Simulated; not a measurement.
# Ta2B4, a composed functional: a self-consistent calculation at fixed positions

Program: an electronic-structure code (development build), plane waves with its own PAW datasets. The cell is strained, with displaced atoms. It was generated, and needn't be a real material.

## Input

Lengths are in Å, energies in eV and positions fractional. Keys for the starting density, mixing and convergence are left out.

```yaml
crystal:
  lattice:
    - [4.729394, 2.612471, 0.011819]
    - [-1.538423, 2.546581, 0.004203]
    - [0.003982, 0.007375, 3.265562]
  atoms:
    - { symbol: Ta, position: [0.001346, 0.969707, 0.023688] }
    - { symbol: Ta, position: [0.515869, 0.511388, 0.986357] }
    - { symbol: B, position: [0.126435, 0.367443, 0.516182] }
    - { symbol: B, position: [0.673678, 0.973762, 0.439759] }
    - { symbol: B, position: [0.312275, 0.977079, 0.40839] }
    - { symbol: B, position: [0.802995, 0.458378, 0.615407] }
kpoints:
  mp_grid: { grid: [2, 4, 4], shift: [0, 0, 0] }
magnetization:
  spin_polarized: false
scf:
  occupations: { method: fermi_dirac }
hamiltonian:
  pseudopotentials: { kind: paw }
  xc:
    exchange: hjs_pbesol
    correlation: pbesol
    exx: { coeff: 0.277, omega: 0.161 }
basis:
  ecutwfc: 420
```

## Result

The hybrid ran on the mesh above. Its free energy and density were then corrected to a 4×6×6 mesh, by adding the change that a PBEsol run showed between the two meshes.

- Free energy: -20302.6532 eV per cell, -3383.7755 eV per atom (its zero depends on the PAW datasets)
- Valence electrons: 38
- k-points at the start of the run: 20
- Spin: not polarised

Electrons near each atom are the smooth valence density's integral over a sphere (radii in Å: Ta 1.40, B 1.15). The spheres may overlap, only waves up to 11 Å⁻¹ are summed, and the values aren't ionic charges.

| Atom | Electrons |
|---|---|
| Ta 1 | 12.07 |
| Ta 2 | 11.92 |
| B 3 | 3.65 |
| B 4 | 3.61 |
| B 5 | 3.52 |
| B 6 | 3.81 |

Long-wave Fourier components of the smooth valence density, as the integral over the cell of the density times exp(-iG·r), in electrons:

| h k l | d, Å | Re | Im |
|---|---|---|---|
| 1 0 0 | 5.399 | 0.51 | 1.41 |
| 0 0 1 | 3.265 | 8.93 | -0.74 |
| 0 1 0 | 2.973 | 0.40 | 0.68 |
| 1 0 1 | 2.800 | -1.36 | -0.05 |
| 1 0 -1 | 2.789 | 0.80 | 1.08 |
| 2 0 0 | 2.699 | 8.79 | -1.94 |
| 1 -1 0 | 2.648 | 9.60 | -0.95 |
| 1 1 0 | 2.563 | 8.37 | -1.40 |
| 0 1 1 | 2.201 | 0.07 | -0.64 |
| 0 1 -1 | 2.195 | -0.80 | 3.92 |
| 2 0 1 | 2.085 | 8.33 | -0.49 |
| 2 0 -1 | 2.076 | 8.42 | -0.08 |
| 1 -1 -1 | 2.057 | 7.50 | -0.95 |
| 1 -1 1 | 2.056 | 7.84 | -1.36 |

This state isn't known to be the ground state.
